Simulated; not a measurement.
# BrGaMn3, r2SCAN: a self-consistent calculation at fixed positions

Program: an electronic-structure code (development build), plane waves with its own PAW datasets. The cell is a known structure type with other elements put in, at an estimated volume. It was generated, and needn't be a real material.

## Input

Lengths are in Å, energies in eV and positions fractional. Keys for the starting density, mixing and convergence are left out.

```yaml
crystal:
  lattice:
    - [4.265114, 0.0, 0.0]
    - [0.0, 4.265114, 0.0]
    - [0.0, 0.0, 4.265114]
  atoms:
    - { symbol: Br, position: [0.0, 0.0, 0.0] }
    - { symbol: Ga, position: [0.5, 0.5, 0.5] }
    - { symbol: Mn, position: [0.0, 0.5, 0.5] }
    - { symbol: Mn, position: [0.5, 0.0, 0.5] }
    - { symbol: Mn, position: [0.5, 0.5, 0.0] }
kpoints:
  mp_grid: { grid: [4, 4, 4], shift: [0.0, 0.0, 0.0] }
magnetization:
  spin_polarized: false
scf:
  occupations: { method: gaussian, width: 0.2425 }
  lower_state_search: "off"
hamiltonian:
  pseudopotentials: { kind: paw }
  xc: r2scan
basis:
  ecutwfc: 500
```

## Result

- Free energy: -18284.0788 eV per cell, -3656.8158 eV per atom (its zero depends on the PAW datasets)
- Energy extrapolated to zero smearing: -18283.9123 eV per cell
- Valence electrons: 65
- k-points at the start of the run: 10
- Spin: not polarised

Electrons near each atom are the smooth valence density's integral over a sphere (radii in Å: Br 1.40, Ga 1.40, Mn 1.40). The spheres may overlap, only waves up to 11 Å⁻¹ are summed, and the values aren't ionic charges.

| Atom | Electrons |
|---|---|
| Br 1 | 5.99 |
| Ga 2 | 13.92 |
| Mn 3 | 14.64 |
| Mn 4 | 14.64 |
| Mn 5 | 14.64 |

Long-wave Fourier components of the smooth valence density, as its integral over the cell times exp(-iG·r), in electrons:

| h k l | d, Å | Re | Im |
|---|---|---|---|
| 0 0 1 | 4.265 | -18.7 | 0.00 |
| 0 1 0 | 4.265 | -18.7 | 0.00 |
| 1 0 0 | 4.265 | -18.7 | 0.00 |
| 0 1 1 | 3.016 | 1.62 | 0.00 |
| 0 1 -1 | 3.016 | 1.62 | 0.00 |
| 1 0 1 | 3.016 | 1.62 | 0.00 |
| 1 0 -1 | 3.016 | 1.62 | 0.00 |
| 1 1 0 | 3.016 | 1.62 | 0.00 |
| 1 -1 0 | 3.016 | 1.62 | 0.00 |
| 1 1 1 | 2.462 | 20.8 | 0.00 |
| 1 1 -1 | 2.462 | 20.8 | 0.00 |
| 1 -1 1 | 2.462 | 20.8 | 0.00 |
| 1 -1 -1 | 2.462 | 20.8 | 0.00 |
| 0 0 2 | 2.133 | 32.3 | 0.00 |

This state isn't known to be the ground state.
